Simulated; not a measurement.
# CaSnB2O6, r2SCAN: a self-consistent calculation at fixed positions

Program: an electronic-structure code (development build), plane waves with its own PAW datasets. The cell is disordered. It was generated, and needn't be a real material.

## Input

Lengths are in Å, energies in eV and positions fractional. Keys for the starting density, mixing and convergence are left out.

```yaml
crystal:
  lattice:
    - [4.725327, -0.546493, 0.641699]
    - [0.590865, 5.140459, 0.939272]
    - [-0.392258, 0.402188, 4.732498]
  atoms:
    - { symbol: Ca, position: [0.407261, 0.057686, 0.944137] }
    - { symbol: Sn, position: [0.827148, 0.800762, 0.5753] }
    - { symbol: B, position: [0.323118, 0.832342, 0.515148] }
    - { symbol: B, position: [0.512867, 0.56668, 0.322622] }
    - { symbol: O, position: [0.954649, 0.777354, 0.054441] }
    - { symbol: O, position: [0.922836, 0.448291, 0.020389] }
    - { symbol: O, position: [0.901272, 0.098065, 0.121369] }
    - { symbol: O, position: [0.642863, 0.213274, 0.356877] }
    - { symbol: O, position: [0.819046, 0.346219, 0.693009] }
    - { symbol: O, position: [0.478338, 0.553929, 0.916904] }
kpoints:
  mp_grid: { grid: [4, 4, 4], shift: [0.5, 0.5, 0.0] }
magnetization:
  spin_polarized: false
scf:
  occupations: { method: fermi_dirac }
  lower_state_search: "off"
hamiltonian:
  pseudopotentials: { kind: paw }
  xc: r2scan
basis:
  ecutwfc: 500
```

## Result

- Free energy: -11564.2004 eV per cell, -1156.4200 eV per atom (its zero depends on the PAW datasets)
- Energy extrapolated to zero smearing: -11564.1389 eV per cell
- Valence electrons: 66
- k-points at the start of the run: 32
- Spin: not polarised

Electrons near each atom are the smooth valence density's integral over a sphere (radii in Å: Ca 1.40, Sn 1.40, B 1.15, O 0.95). The spheres may overlap, only waves up to 11 Å⁻¹ are summed, and the values aren't ionic charges.

| Atom | Electrons |
|---|---|
| Ca 1 | 8.41 |
| Sn 2 | 12.15 |
| B 3 | 2.42 |
| B 4 | 2.23 |
| O 5 | 5.49 |
| O 6 | 5.36 |
| O 7 | 5.48 |
| O 8 | 5.47 |
| O 9 | 5.40 |
| O 10 | 5.48 |

Long-wave Fourier components of the smooth valence density, as the integral over the cell of the density times exp(-iG·r), in electrons:

| h k l | d, Å | Re | Im |
|---|---|---|---|
| 0 1 0 | 5.091 | 3.10 | 3.21 |
| 1 0 0 | 4.795 | 3.49 | 18.9 |
| 0 0 1 | 4.610 | 7.98 | 3.24 |
| 0 1 1 | 3.942 | -6.05 | -8.87 |
| 1 1 0 | 3.514 | 0.88 | 3.19 |
| 1 -1 0 | 3.468 | -0.71 | -7.24 |
| 1 0 1 | 3.388 | 0.38 | -9.47 |
| 1 0 -1 | 3.263 | 1.26 | -6.06 |
| 1 1 1 | 3.110 | 4.95 | -11.2 |
| 0 1 -1 | 3.058 | 1.91 | -0.58 |
| 1 -1 -1 | 2.984 | -5.50 | -2.71 |
| 1 -1 1 | 2.599 | -0.96 | 0.14 |
| 1 1 -1 | 2.559 | -4.64 | -0.20 |
| 0 2 0 | 2.545 | -3.11 | 0.59 |

This state isn't known to be the ground state.
